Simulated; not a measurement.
# La2NiO4, r2SCAN: a self-consistent calculation at fixed positions

Program: an electronic-structure code (development build), plane waves with its own PAW datasets. The cell matches entry 2002186 of the Crystallography Open Database, at 1.011 times its volume per atom.

## Input

Lengths are in Å, energies in eV and positions fractional. Keys for the starting density, mixing and convergence are left out.

```yaml
crystal:
  lattice:
    - [-1.94485303, 1.94485303, 6.36392442]
    - [1.94485303, -1.94485303, 6.36392442]
    - [1.94485303, 1.94485303, -6.36392442]
  atoms:
    - { symbol: La, position: [0.3625, 0.3625, 0.0] }
    - { symbol: La, position: [0.6375, 0.6375, 0.0] }
    - { symbol: Ni, position: [0.0, 0.0, 0.0] }
    - { symbol: O, position: [0.5, 0.0, 0.5] }
    - { symbol: O, position: [0.0, 0.5, 0.5] }
    - { symbol: O, position: [0.1797, 0.1797, 0.0] }
    - { symbol: O, position: [0.8203, 0.8203, 0.0] }
kpoints:
  mp_grid: { grid: [5, 5, 6], shift: [0.5, 0.5, 0.5] }
magnetization:
  spin_polarized: true
scf:
  occupations: { method: gaussian, width: 0.234 }
hamiltonian:
  pseudopotentials: { kind: paw }
  xc: r2scan
basis:
  ecutwfc: 500
```

## Result

- Free energy: -20659.0890 eV per cell, -2951.2984 eV per atom (its zero depends on the PAW datasets)
- Energy extrapolated to zero smearing: -20659.0841 eV per cell
- Valence electrons: 64
- k-points at the start of the run: 45
- Spin: collinear
- Total spin moment of the cell: about 2.0 μB

Electrons near each atom are the smooth valence density's integral over a sphere (radii in Å: La 1.40, Ni 1.38, O 0.95). The spheres may overlap, only waves up to 11 Å⁻¹ are summed, and the values aren't ionic charges. The spin moments are the program's own, from other spheres that don't overlap.

| Atom | Electrons | Spin moment, μB |
|---|---|---|
| La 1 | 8.16 | 0.00 |
| La 2 | 8.16 | 0.00 |
| Ni 3 | 18.10 | 1.60 |
| O 4 | 5.79 | 0.09 |
| O 5 | 5.79 | 0.09 |
| O 6 | 5.64 | 0.07 |
| O 7 | 5.64 | 0.07 |

Long-wave Fourier components of the smooth valence density, as its integral over the cell times exp(-iG·r), in electrons:

| h k l | d, Å | Re | Im |
|---|---|---|---|
| 1 1 -1 | 6.364 | 18.2 | 0.00 |
| 0 1 -1 | 3.720 | 11.9 | 0.00 |
| 0 1 0 | 3.720 | 11.9 | 0.00 |
| 1 0 0 | 3.720 | 11.9 | 0.00 |
| 1 0 -1 | 3.720 | 11.9 | 0.00 |
| 2 2 -2 | 3.182 | 13.1 | 0.00 |
| 1 2 -2 | 2.867 | 10.9 | 0.00 |
| 1 2 -1 | 2.867 | 10.9 | 0.00 |
| 2 1 -1 | 2.867 | 10.9 | 0.00 |
| 2 1 -2 | 2.867 | 10.9 | 0.00 |
| 0 0 1 | 2.750 | 19.8 | 0.00 |
| 1 -1 0 | 2.750 | 19.8 | 0.00 |
| 0 2 -1 | 2.525 | -1.71 | 0.00 |
| 1 1 0 | 2.525 | -1.71 | 0.00 |

This state isn't known to be the ground state.
